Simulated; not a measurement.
# Tl6Ho2, r2SCAN with spin-orbit coupling: a self-consistent calculation at fixed positions

Program: an electronic-structure code (development build), plane waves with its own PAW datasets. The cell is a known structure type with other elements put in, at an estimated volume. It was generated, and needn't be a real material.

## Input

Lengths are in Å, energies in eV and positions fractional. Keys for the starting density, mixing and convergence are left out.

```yaml
crystal:
  lattice:
    - [4.659781, 4.659781, 0.0]
    - [4.659781, -4.659781, 0.0]
    - [0.0, 0.0, 4.659781]
  atoms:
    - { symbol: Tl, position: [0.25, 0.75, 0.5] }
    - { symbol: Tl, position: [0.75, 0.25, 0.5] }
    - { symbol: Tl, position: [0.25, 0.25, 0.5] }
    - { symbol: Tl, position: [0.75, 0.75, 0.5] }
    - { symbol: Tl, position: [0.0, 0.5, 0.0] }
    - { symbol: Tl, position: [0.5, 0.0, 0.0] }
    - { symbol: Ho, position: [0.0, 0.0, 0.0], spin: 4, spin_axis: [0.0, 0.0, 1.0] }
    - { symbol: Ho, position: [0.5, 0.5, 0.0], spin: 4, spin_axis: [0.0, 0.0, 1.0] }
kpoints:
  mp_grid: { grid: [3, 3, 4], shift: [0.5, 0.5, 0.5] }
magnetization:
  noncollinear: true
  spin_orbit: true
scf:
  occupations: { method: gaussian, width: 0.2709 }
hamiltonian:
  pseudopotentials: { kind: paw_fr }
  xc: r2scan
basis:
  ecutwfc: 500
```

## Result

- Free energy: -91178.7151 eV per cell, -11397.3394 eV per atom (its zero depends on the PAW datasets)
- Energy extrapolated to zero smearing: -91178.5997 eV per cell
- Valence electrons: 120
- k-points at the start of the run: 36 (the crystal's symmetry wasn't imposed)
- Spin: spinor wavefunctions
- Total spin moment of the cell: about (0.0, 0.0, 7.2) μB

Electrons near each atom are the smooth valence density's integral over a sphere (radii in Å: Tl 1.40, Ho 1.40). The spheres may overlap, only waves up to 11 Å⁻¹ are summed, and the values aren't ionic charges. The spin moments are the program's own, under a smooth weight round each atom that overlaps its neighbours', so an atom can show some of a neighbour's spin and they needn't add up to the total.

| Atom | Electrons | Spin moment (x, y, z), μB |
|---|---|---|
| Tl 1 | 11.39 | 0.00, 0.00, 0.00 |
| Tl 2 | 11.39 | 0.00, 0.00, 0.00 |
| Tl 3 | 11.39 | 0.00, 0.00, 0.00 |
| Tl 4 | 11.39 | 0.00, 0.00, 0.00 |
| Tl 5 | 11.39 | 0.00, 0.00, 0.00 |
| Tl 6 | 11.39 | 0.00, 0.00, 0.00 |
| Ho 7 | 18.80 | 0.00, 0.00, 3.49 |
| Ho 8 | 18.80 | 0.00, 0.00, 3.49 |

Long-wave Fourier components of the smooth valence density, as its integral over the cell times exp(-iG·r), in electrons:

| h k l | d, Å | Re | Im |
|---|---|---|---|
| 0 0 1 | 4.660 | 14.3 | 0.00 |
| 1 1 0 | 4.660 | 14.3 | 0.00 |
| 1 -1 0 | 4.660 | 14.3 | 0.00 |
| 0 2 0 | 3.295 | 13.2 | 0.00 |
| 1 1 1 | 3.295 | 13.2 | 0.00 |
| 1 1 -1 | 3.295 | 13.2 | 0.00 |
| 1 -1 1 | 3.295 | 13.2 | 0.00 |
| 1 -1 -1 | 3.295 | 13.2 | 0.00 |
| 2 0 0 | 3.295 | 13.2 | 0.00 |
| 0 2 1 | 2.690 | 61.3 | 0.00 |
| 0 2 -1 | 2.690 | 61.3 | 0.00 |
| 2 0 1 | 2.690 | 61.3 | 0.00 |
| 2 0 -1 | 2.690 | 61.3 | 0.00 |
| 0 0 2 | 2.330 | 51.7 | 0.00 |

This state isn't known to be the ground state. An open f shell has many self-consistent states, and a run often ends in a higher one.
